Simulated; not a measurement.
# Au2K2Te2YbGe2Pd2, a composed functional +U: a self-consistent calculation at fixed positions

Program: an electronic-structure code (development build), plane waves with its own PAW datasets. The cell is a stack of two films. It was generated, and needn't be a real material.

## Input

Lengths are in Å, energies in eV and positions fractional. Keys for the starting density, mixing and convergence are left out.

```yaml
crystal:
  lattice:
    - [4.343641, 0.005986, -0.085857]
    - [2.165475, -4.964549, -0.025464]
    - [-0.265725, -0.051005, 13.782659]
  atoms:
    - { symbol: Au, position: [0.783716, 0.19611, 0.553928] }
    - { symbol: Au, position: [0.090768, 0.559156, 0.230531] }
    - { symbol: K, position: [0.440578, 0.889721, 0.388025] }
    - { symbol: K, position: [0.427483, 0.899285, 0.073872] }
    - { symbol: Te, position: [0.755715, 0.223072, 0.233736] }
    - { symbol: Te, position: [0.114055, 0.553364, 0.546788] }
    - { symbol: Yb, position: [0.383748, 0.768614, 0.709134], spin: 1.0 }
    - { symbol: Ge, position: [0.669282, 0.138711, 0.821334] }
    - { symbol: Ge, position: [0.896868, 0.707096, 0.899591] }
    - { symbol: Pd, position: [0.080253, 0.345188, 0.785345], spin: 1.0 }
    - { symbol: Pd, position: [0.4876, 0.530348, 0.938412], spin: 1.0 }
kpoints:
  mp_grid: { grid: [5, 4, 2], shift: [0.0, 0.0, 0.5] }
magnetization:
  spin_polarized: true
scf:
  occupations: { method: methfessel_paxton, width: 0.168 }
hamiltonian:
  pseudopotentials: { kind: paw }
  xc: { exchange: { rpbe: 0.48, slater: 0.52 }, correlation: pbe }
  hubbard:
    projectors: all-electron-ortho-atomic
    sites: [{ species: Yb, l: f, u_eff: 3.26 }]
basis:
  ecutwfc: 420
```

## Result

- Free energy: -78563.5594 eV per cell, -7142.1418 eV per atom (its zero depends on the PAW datasets)
- Energy extrapolated to zero smearing: -78563.5616 eV per cell
- Valence electrons: 176
- k-points at the start of the run: 20
- Spin: collinear, with every site's spin moment under 0.01 μB

Electrons near each atom are the smooth valence density's integral over a sphere (radii in Å: Au 1.40, K 1.40, Te 1.40, Yb 1.40, Ge 1.40, Pd 1.40). The spheres may overlap, only waves up to 11 Å⁻¹ are summed, and the values aren't ionic charges.

| Atom | Electrons |
|---|---|
| Au 1 | 17.71 |
| Au 2 | 17.74 |
| K 3 | 7.84 |
| K 4 | 7.91 |
| Te 5 | 14.08 |
| Te 6 | 14.09 |
| Yb 7 | 22.03 |
| Ge 8 | 13.13 |
| Ge 9 | 13.27 |
| Pd 10 | 17.41 |
| Pd 11 | 17.37 |

Eigenvalues of the Hubbard occupation matrices (spin up; spin down):

- Yb 7 4f: 0.98 0.98 0.99 0.99 0.99 0.99 1.00; 0.98 0.98 0.99 0.99 0.99 0.99 1.00

Long-wave Fourier components of the smooth valence density, as its integral over the cell times exp(-iG·r), in electrons:

| h k l | d, Å | Re | Im |
|---|---|---|---|
| 0 0 1 | 13.774 | 3.88 | 34.2 |
| 0 0 2 | 6.887 | -25.8 | 5.86 |
| 0 1 0 | 4.967 | -25.1 | 3.83 |
| 0 1 1 | 4.684 | -14.7 | 7.79 |
| 0 1 -1 | 4.662 | -3.95 | 11.4 |
| 0 0 3 | 4.591 | -25.0 | 32.4 |
| 0 1 2 | 4.043 | -0.19 | 1.54 |
| 0 1 -2 | 4.015 | -0.88 | 10.8 |
| 1 0 0 | 3.982 | 0.56 | 1.16 |
| 1 1 0 | 3.974 | 13.1 | 7.78 |
| 1 0 -1 | 3.865 | -16.9 | 13.0 |
| 1 1 -1 | 3.853 | -17.8 | -4.68 |
| 1 0 1 | 3.786 | -6.55 | -5.22 |
| 1 1 1 | 3.786 | 5.56 | 5.72 |

This state isn't known to be the ground state.
